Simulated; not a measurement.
# PbNiF5, r2SCAN: a self-consistent calculation at fixed positions

Program: an electronic-structure code (development build), plane waves with its own PAW datasets. The cell is a crystal's, with a point defect. It was generated, and needn't be a real material.

## Input

Lengths are in Å, energies in eV and positions fractional. Keys for the starting density, mixing and convergence are left out.

```yaml
crystal:
  lattice:
    - [2.597911, 4.472266, 0.036298]
    - [-2.580402, 4.462157, 0.019204]
    - [0.009475, -2.949435, 4.632342]
  atoms:
    - { symbol: Pb, position: [0.500266, 0.499627, 0.523381] }
    - { symbol: Ni, position: [0.003699, 0.006056, 0.040252] }
    - { symbol: F, position: [0.229602, 0.623178, 0.7403] }
    - { symbol: F, position: [0.869458, 0.25014, 0.774248] }
    - { symbol: F, position: [0.625421, 0.919131, 0.774163] }
    - { symbol: F, position: [0.73993, 0.380991, 0.245957] }
    - { symbol: F, position: [0.382239, 0.081569, 0.230455] }
kpoints:
  mp_grid: { grid: [4, 4, 4], shift: [0.5, 0.5, 0.0] }
magnetization:
  spin_polarized: false
scf:
  occupations: { method: fermi_dirac, width: 0.0171 }
  lower_state_search: "off"
hamiltonian:
  pseudopotentials: { kind: paw }
  xc: r2scan
basis:
  ecutwfc: 500
```

## Result

- Free energy: -21812.4786 eV per cell, -3116.0684 eV per atom (its zero depends on the PAW datasets)
- Energy extrapolated to zero smearing: -21812.4761 eV per cell
- Valence electrons: 67
- k-points at the start of the run: 32
- Spin: not polarised

Electrons near each atom are the smooth valence density's integral over a sphere (radii in Å: Pb 1.40, Ni 1.38, F 0.96). The spheres may overlap, only waves up to 11 Å⁻¹ are summed, and the values aren't ionic charges.

| Atom | Electrons |
|---|---|
| Pb 1 | 12.29 |
| Ni 2 | 17.65 |
| F 3 | 6.77 |
| F 4 | 6.77 |
| F 5 | 6.71 |
| F 6 | 6.73 |
| F 7 | 6.72 |

Long-wave Fourier components of the smooth valence density, as its integral over the cell times exp(-iG·r), in electrons:

| h k l | d, Å | Re | Im |
|---|---|---|---|
| 0 0 1 | 4.651 | 7.48 | 3.90 |
| 1 0 0 | 4.287 | 1.08 | 4.48 |
| 0 1 0 | 4.260 | 7.37 | -6.77 |
| 1 1 -1 | 4.239 | 12.4 | -3.32 |
| 1 1 0 | 3.783 | 24.3 | -4.07 |
| 0 1 -1 | 3.764 | 32.8 | 3.05 |
| 1 0 -1 | 3.754 | 23.0 | 0.49 |
| 1 0 1 | 2.770 | 18.1 | 1.41 |
| 0 1 1 | 2.751 | 13.4 | -5.66 |
| 1 1 -2 | 2.733 | 16.5 | 9.77 |
| 1 -1 0 | 2.589 | 5.21 | 2.94 |
| 2 1 -1 | 2.586 | 5.53 | -2.46 |
| 1 2 -1 | 2.577 | 9.99 | 5.70 |
| 1 1 1 | 2.380 | -1.31 | -0.74 |

This state isn't known to be the ground state.
